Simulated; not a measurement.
# HSiGaCaC4Pr2B4, PBE: a self-consistent calculation at fixed positions

Program: an electronic-structure code (development build), plane waves with its own PAW datasets. The cell is a stack of two films. It was generated, and needn't be a real material.

## Input

Lengths are in Å, energies in eV and positions fractional. Keys for the starting density, mixing and convergence are left out.

```yaml
crystal:
  lattice:
    - [5.861676, 0.005221, -0.003244]
    - [0.666424, -3.867471, -0.000264]
    - [-0.004524, -0.000226, 8.189526]
  atoms:
    - { symbol: H, position: [0.380574, 0.758901, 0.343908] }
    - { symbol: Si, position: [0.18288, 0.365414, 0.037018] }
    - { symbol: Ga, position: [0.150963, 0.881711, 0.203883] }
    - { symbol: Ca, position: [0.669329, 0.62079, 0.123511] }
    - { symbol: C, position: [0.508947, 0.124539, 0.937658] }
    - { symbol: C, position: [0.705288, 0.114734, 0.636685] }
    - { symbol: C, position: [0.196678, 0.11357, 0.747723] }
    - { symbol: C, position: [0.016941, 0.098759, 0.44223] }
    - { symbol: Pr, position: [0.365654, 0.608229, 0.53819] }
    - { symbol: Pr, position: [0.855339, 0.610299, 0.849584] }
    - { symbol: B, position: [0.716712, 0.10761, 0.459845] }
    - { symbol: B, position: [0.485968, 0.103974, 0.760246] }
    - { symbol: B, position: [0.998366, 0.103206, 0.623797] }
    - { symbol: B, position: [0.214594, 0.105593, 0.921955] }
kpoints:
  mp_grid: { grid: [3, 5, 3], shift: [0.5, 0.0, 0.5] }
magnetization:
  spin_polarized: false
scf:
  occupations: { method: fermi_dirac }
  lower_state_search: "off"
hamiltonian:
  pseudopotentials: { kind: paw }
  xc: pbe
basis:
  ecutwfc: 420
```

## Result

- Free energy: -21734.9597 eV per cell, -1552.4971 eV per atom (its zero depends on the PAW datasets)
- Energy extrapolated to zero smearing: -21734.5820 eV per cell
- Valence electrons: 82
- k-points at the start of the run: 23
- Spin: not polarised

Electrons near each atom are the smooth valence density's integral over a sphere (radii in Å: H 0.66, Si 1.40, Ga 1.40, Ca 1.40, C 1.06, Pr 1.40, B 1.15). The spheres may overlap, only waves up to 11 Å⁻¹ are summed, and the values aren't ionic charges.

| Atom | Electrons |
|---|---|
| H 1 | 0.80 |
| Si 2 | 4.72 |
| Ga 3 | 12.25 |
| Ca 4 | 8.71 |
| C 5 | 4.03 |
| C 6 | 4.24 |
| C 7 | 4.35 |
| C 8 | 3.90 |
| Pr 9 | 10.64 |
| Pr 10 | 10.73 |
| B 11 | 3.22 |
| B 12 | 3.76 |
| B 13 | 3.77 |
| B 14 | 4.25 |

Long-wave Fourier components of the smooth valence density, as its integral over the cell times exp(-iG·r), in electrons:

| h k l | d, Å | Re | Im |
|---|---|---|---|
| 0 0 1 | 8.190 | 3.83 | 4.13 |
| 1 0 0 | 5.777 | 2.96 | -5.36 |
| 1 0 -1 | 4.723 | 10.1 | 7.96 |
| 1 0 1 | 4.718 | -3.58 | 2.92 |
| 0 0 2 | 4.095 | -0.44 | -6.78 |
| 0 1 0 | 3.868 | 4.58 | 8.16 |
| 1 1 0 | 3.499 | 7.16 | -8.69 |
| 0 1 1 | 3.498 | 7.67 | 0.60 |
| 0 1 -1 | 3.498 | -13.4 | 6.25 |
| 1 0 -2 | 3.342 | -5.10 | -1.34 |
| 1 0 2 | 3.339 | -11.0 | 6.28 |
| 1 1 -1 | 3.218 | -10.6 | 7.97 |
| 1 1 1 | 3.217 | -21.2 | -19.5 |
| 1 -1 0 | 2.989 | 5.04 | -9.65 |

This state isn't known to be the ground state.
